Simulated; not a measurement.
# YF5, a composed functional: a self-consistent calculation at fixed positions

Program: an electronic-structure code (development build), plane waves with its own PAW datasets. The cell is a known structure type with other elements put in, at an estimated volume. It was generated, and needn't be a real material.

## Input

Lengths are in Å, energies in eV and positions fractional. Keys for the starting density, mixing and convergence are left out.

```yaml
crystal:
  lattice:
    - [0.0, 0.0, 4.183533]
    - [3.189573, -3.189573, 2.091767]
    - [3.189573, 3.189573, -2.091767]
  atoms:
    - { symbol: "Y", position: [0.0, 0.0, 0.0] }
    - { symbol: F, position: [0.5, 0.0, 0.0] }
    - { symbol: F, position: [0.095, 0.1909, 0.3809] }
    - { symbol: F, position: [0.2859, 0.6191, 0.1909] }
    - { symbol: F, position: [0.905, 0.8091, 0.6191] }
    - { symbol: F, position: [0.7141, 0.3809, 0.8091] }
kpoints:
  mp_grid: { grid: [3, 2, 2], shift: [0, 0, 0] }
magnetization:
  spin_polarized: false
scf:
  occupations: { method: fermi_dirac, width: 0.0104 }
hamiltonian:
  pseudopotentials: { kind: paw }
  xc:
    exchange: pbe
    correlation: pbe
    exx: [{ coeff: 0.241, omega: 1.045 }, { coeff: 0.139 }]
basis:
  ecutwfc: 420
```

## Result

The hybrid ran on the mesh above. Its free energy and density were then corrected to a 5×4×4 mesh, by adding the change that a PBE run showed between the two meshes.

- Free energy: -7887.5109 eV per cell, -1314.5852 eV per atom (its zero depends on the PAW datasets)
- Valence electrons: 46
- k-points at the start of the run: 8
- Spin: not polarised

Electrons near each atom are the smooth valence density's integral over a sphere (radii in Å: Y 1.40, F 0.96). The spheres may overlap, only waves up to 11 Å⁻¹ are summed, and the values aren't ionic charges.

| Atom | Electrons |
|---|---|
| Y 1 | 10.04 |
| F 2 | 6.77 |
| F 3 | 6.61 |
| F 4 | 6.61 |
| F 5 | 6.61 |
| F 6 | 6.61 |

Long-wave Fourier components of the smooth valence density, as its integral over the cell times exp(-iG·r), in electrons:

| h k l | d, Å | Re | Im |
|---|---|---|---|
| 0 0 1 | 4.511 | 9.09 | 0.00 |
| 0 1 0 | 4.511 | 9.09 | 0.00 |
| 1 0 0 | 3.498 | 7.26 | 0.00 |
| 1 0 -1 | 3.498 | 7.26 | 0.00 |
| 1 1 0 | 3.498 | 7.26 | 0.00 |
| 1 1 -1 | 3.498 | 7.26 | 0.00 |
| 0 1 1 | 3.190 | 5.30 | 0.00 |
| 0 1 -1 | 3.190 | 5.31 | 0.00 |
| 1 0 1 | 2.357 | -19.0 | 0.00 |
| 1 0 -2 | 2.357 | 2.02 | 0.00 |
| 1 1 1 | 2.357 | 2.02 | 0.00 |
| 1 1 -2 | 2.357 | -19.0 | 0.00 |
| 1 2 0 | 2.357 | -19.1 | 0.00 |
| 1 2 -1 | 2.357 | 2.03 | 0.00 |

This state isn't known to be the ground state.
